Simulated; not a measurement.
# Eu4Cu4Ga12, PBE: a self-consistent calculation at fixed positions

Program: an electronic-structure code (development build), plane waves with its own PAW datasets. The cell is a slab in vacuum. It was generated, and needn't be a real material.

## Input

Lengths are in Å, energies in eV and positions fractional. Keys for the starting density, mixing and convergence are left out.

```yaml
crystal:
  lattice:
    - [4.275742, 0.0, 0.0]
    - [0.001978, 4.291092, 0.0]
    - [0.0, 0.0, 29.509821]
  atoms:
    - { symbol: Eu, position: [0.702658, 0.378843, 0.084184] }
    - { symbol: Eu, position: [0.167973, 0.83584, 0.253888] }
    - { symbol: Eu, position: [0.70818, 0.339556, 0.428195] }
    - { symbol: Eu, position: [0.233621, 0.85371, 0.616828] }
    - { symbol: Cu, position: [0.116793, 0.813865, 0.097731] }
    - { symbol: Cu, position: [0.688816, 0.346806, 0.293367] }
    - { symbol: Cu, position: [0.172798, 0.78218, 0.466665] }
    - { symbol: Cu, position: [0.654543, 0.315551, 0.651906] }
    - { symbol: Ga, position: [0.706363, 0.886274, 0.17185] }
    - { symbol: Ga, position: [0.185285, 0.330119, 0.331497] }
    - { symbol: Ga, position: [0.661339, 0.852592, 0.513764] }
    - { symbol: Ga, position: [0.151824, 0.31207, 0.690391] }
    - { symbol: Ga, position: [0.117047, 0.313349, 0.164523] }
    - { symbol: Ga, position: [0.710415, 0.813939, 0.343589] }
    - { symbol: Ga, position: [0.180009, 0.380314, 0.512509] }
    - { symbol: Ga, position: [0.67625, 0.794568, 0.694617] }
    - { symbol: Ga, position: [0.144774, 0.824006, 0.030323] }
    - { symbol: Ga, position: [0.704932, 0.319998, 0.207975] }
    - { symbol: Ga, position: [0.139275, 0.829343, 0.383597] }
    - { symbol: Ga, position: [0.623324, 0.34251, 0.572576] }
kpoints:
  mp_grid: { grid: [4, 4, 1], shift: [0.5, 0.5, 0.0] }
magnetization:
  spin_polarized: false
scf:
  occupations: { method: fermi_dirac }
  lower_state_search: "off"
hamiltonian:
  pseudopotentials: { kind: paw }
  xc: pbe
basis:
  ecutwfc: 420
```

## Result

- Free energy: -106937.8828 eV per cell, -5346.8941 eV per atom (its zero depends on the PAW datasets)
- Energy extrapolated to zero smearing: -106936.0982 eV per cell
- Valence electrons: 300
- k-points at the start of the run: 8
- Spin: not polarised

Electrons near each atom are the smooth valence density's integral over a sphere (radii in Å: Eu 1.40, Cu 1.40, Ga 1.40). The spheres may overlap, only waves up to 11 Å⁻¹ are summed, and the values aren't ionic charges.

| Atom | Electrons |
|---|---|
| Eu 1 | 14.77 |
| Eu 2 | 14.72 |
| Eu 3 | 14.74 |
| Eu 4 | 14.80 |
| Cu 5 | 18.86 |
| Cu 6 | 18.70 |
| Cu 7 | 18.77 |
| Cu 8 | 18.85 |
| Ga 9 | 12.28 |
| Ga 10 | 12.17 |
| Ga 11 | 11.95 |
| Ga 12 | 11.95 |
| Ga 13 | 12.22 |
| Ga 14 | 12.26 |
| Ga 15 | 12.10 |
| Ga 16 | 11.92 |
| Ga 17 | 12.19 |
| Ga 18 | 12.58 |
| Ga 19 | 12.37 |
| Ga 20 | 12.10 |

Long-wave Fourier components of the smooth valence density, as its integral over the cell times exp(-iG·r), in electrons:

| h k l | d, Å | Re | Im |
|---|---|---|---|
| 0 0 1 | 29.510 | -73.5 | -75.2 |
| 0 0 2 | 14.755 | -3.94 | -63.8 |
| 0 0 3 | 9.837 | 22.2 | -16.3 |
| 0 0 4 | 7.378 | -18.4 | 5.67 |
| 0 0 5 | 5.902 | -42.0 | -30.2 |
| 0 0 6 | 4.918 | 30.1 | 2.19 |
| 0 1 0 | 4.291 | -8.08 | 3.75 |
| 1 0 0 | 4.276 | 14.7 | 8.96 |
| 0 1 1 | 4.246 | 15.9 | 6.91 |
| 0 1 -1 | 4.246 | 3.20 | 8.32 |
| 1 0 1 | 4.232 | 22.6 | -26.5 |
| 1 0 -1 | 4.232 | 13.7 | 19.9 |
| 0 0 7 | 4.216 | -20.2 | -1.93 |
| 0 1 2 | 4.120 | -6.13 | 31.0 |

This state isn't known to be the ground state.
